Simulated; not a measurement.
# Sb2Pd2Pr2, r2SCAN: a self-consistent calculation at fixed positions

Program: an electronic-structure code (development build), plane waves with its own PAW datasets. The cell is a known structure type with other elements put in, then strained and with its atoms displaced. It was generated, and needn't be a real material.

## Input

Lengths are in Å, energies in eV and positions fractional. Keys for the starting density, mixing and convergence are left out.

```yaml
crystal:
  lattice:
    - [2.370946, 4.043934, 0.006524]
    - [-2.275655, 3.988917, -0.010355]
    - [0.030678, -0.00402, 8.315646]
  atoms:
    - { symbol: Sb, position: [0.314177, 0.339317, 0.254893] }
    - { symbol: Sb, position: [0.664275, 0.647628, 0.744786] }
    - { symbol: Pd, position: [0.329949, 0.327909, 0.750389] }
    - { symbol: Pd, position: [0.670158, 0.672164, 0.243292] }
    - { symbol: Pr, position: [0.006346, 0.007025, 0.004116] }
    - { symbol: Pr, position: [0.01451, 0.006096, 0.498786] }
kpoints:
  mp_grid: { grid: [5, 5, 2], shift: [0.0, 0.0, 0.5] }
magnetization:
  spin_polarized: false
scf:
  occupations: { method: fermi_dirac }
  lower_state_search: standard
hamiltonian:
  pseudopotentials: { kind: paw }
  xc: r2scan
basis:
  ecutwfc: 500
```

## Result

- Free energy: -40871.1063 eV per cell, -6811.8510 eV per atom (its zero depends on the PAW datasets)
- Energy extrapolated to zero smearing: -40870.7353 eV per cell
- Valence electrons: 92
- k-points at the start of the run: 25
- Spin: not polarised

Electrons near each atom are the smooth valence density's integral over a sphere (radii in Å: Sb 1.40, Pd 1.40, Pr 1.40). The spheres may overlap, only waves up to 11 Å⁻¹ are summed, and the values aren't ionic charges.

| Atom | Electrons |
|---|---|
| Sb 1 | 13.30 |
| Sb 2 | 13.28 |
| Pd 3 | 17.37 |
| Pd 4 | 17.38 |
| Pr 5 | 10.29 |
| Pr 6 | 10.31 |

Long-wave Fourier components of the smooth valence density, as its integral over the cell times exp(-iG·r), in electrons:

| h k l | d, Å | Re | Im |
|---|---|---|---|
| 0 0 1 | 8.316 | -0.13 | -0.36 |
| 0 0 2 | 4.158 | -34.7 | -1.48 |
| 1 0 0 | 4.063 | -7.98 | -1.72 |
| 1 1 0 | 4.016 | -10.4 | -2.81 |
| 0 1 0 | 3.981 | -10.2 | -1.15 |
| 1 0 1 | 3.659 | 5.10 | -0.67 |
| 1 0 -1 | 3.642 | -5.02 | 2.33 |
| 1 1 -1 | 3.618 | 4.35 | -1.80 |
| 1 1 1 | 3.615 | -4.32 | 1.66 |
| 0 1 -1 | 3.600 | -6.47 | 1.36 |
| 0 1 1 | 3.581 | 6.64 | -0.51 |
| 1 0 2 | 2.914 | 31.3 | 0.18 |
| 1 0 -2 | 2.897 | 27.4 | -0.45 |
| 1 1 -2 | 2.890 | 32.8 | -0.49 |

This state isn't known to be the ground state.
